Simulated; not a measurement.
# As2Mn2Sr2, r2SCAN: a self-consistent calculation at fixed positions

Program: an electronic-structure code (development build), plane waves with its own PAW datasets. The cell is a known structure type with other elements put in, at an estimated volume. It was generated, and needn't be a real material.

## Input

Lengths are in Å, energies in eV and positions fractional. Keys for the starting density, mixing and convergence are left out.

```yaml
crystal:
  lattice:
    - [4.504439, 0.0, 0.0]
    - [0.0, 4.504439, 0.0]
    - [0.0, 0.0, 7.694733]
  atoms:
    - { symbol: As, position: [0.25, 0.25, 0.7118] }
    - { symbol: As, position: [0.75, 0.75, 0.2882] }
    - { symbol: Mn, position: [0.75, 0.25, 0.5] }
    - { symbol: Mn, position: [0.25, 0.75, 0.5] }
    - { symbol: Sr, position: [0.25, 0.25, 0.1636] }
    - { symbol: Sr, position: [0.75, 0.75, 0.8364] }
kpoints:
  mp_grid: { grid: [4, 4, 3], shift: [0.5, 0.5, 0.5] }
magnetization:
  spin_polarized: false
scf:
  occupations: { method: fermi_dirac }
  lower_state_search: "off"
hamiltonian:
  pseudopotentials: { kind: paw }
  xc: r2scan
basis:
  ecutwfc: 500
```

## Result

- Free energy: -24646.4077 eV per cell, -4107.7346 eV per atom (its zero depends on the PAW datasets)
- Energy extrapolated to zero smearing: -24646.2135 eV per cell
- Valence electrons: 80
- k-points at the start of the run: 6
- Spin: not polarised

Electrons near each atom are the smooth valence density's integral over a sphere (radii in Å: As 1.40, Mn 1.40, Sr 1.40). The spheres may overlap, only waves up to 11 Å⁻¹ are summed, and the values aren't ionic charges.

| Atom | Electrons |
|---|---|
| As 1 | 14.00 |
| As 2 | 14.00 |
| Mn 3 | 14.05 |
| Mn 4 | 14.05 |
| Sr 5 | 8.01 |
| Sr 6 | 8.01 |

Long-wave Fourier components of the smooth valence density, as its integral over the cell times exp(-iG·r), in electrons:

| h k l | d, Å | Re | Im |
|---|---|---|---|
| 0 0 1 | 7.695 | -26.1 | 0.00 |
| 0 1 1 | 3.887 | 12.5 | 0.00 |
| 0 1 -1 | 3.887 | -12.5 | 0.00 |
| 1 0 1 | 3.887 | 12.5 | 0.00 |
| 1 0 -1 | 3.887 | -12.5 | 0.00 |
| 0 0 2 | 3.847 | -2.68 | 0.00 |
| 1 1 0 | 3.185 | -9.36 | 0.00 |
| 1 -1 0 | 3.185 | 9.36 | 0.00 |
| 1 1 1 | 2.943 | -20.6 | 0.00 |
| 1 1 -1 | 2.943 | -20.6 | 0.00 |
| 1 -1 1 | 2.943 | 20.6 | 0.00 |
| 1 -1 -1 | 2.943 | 20.6 | 0.00 |
| 0 1 2 | 2.925 | -16.9 | 0.00 |
| 0 1 -2 | 2.925 | 16.9 | 0.00 |

This state isn't known to be the ground state.
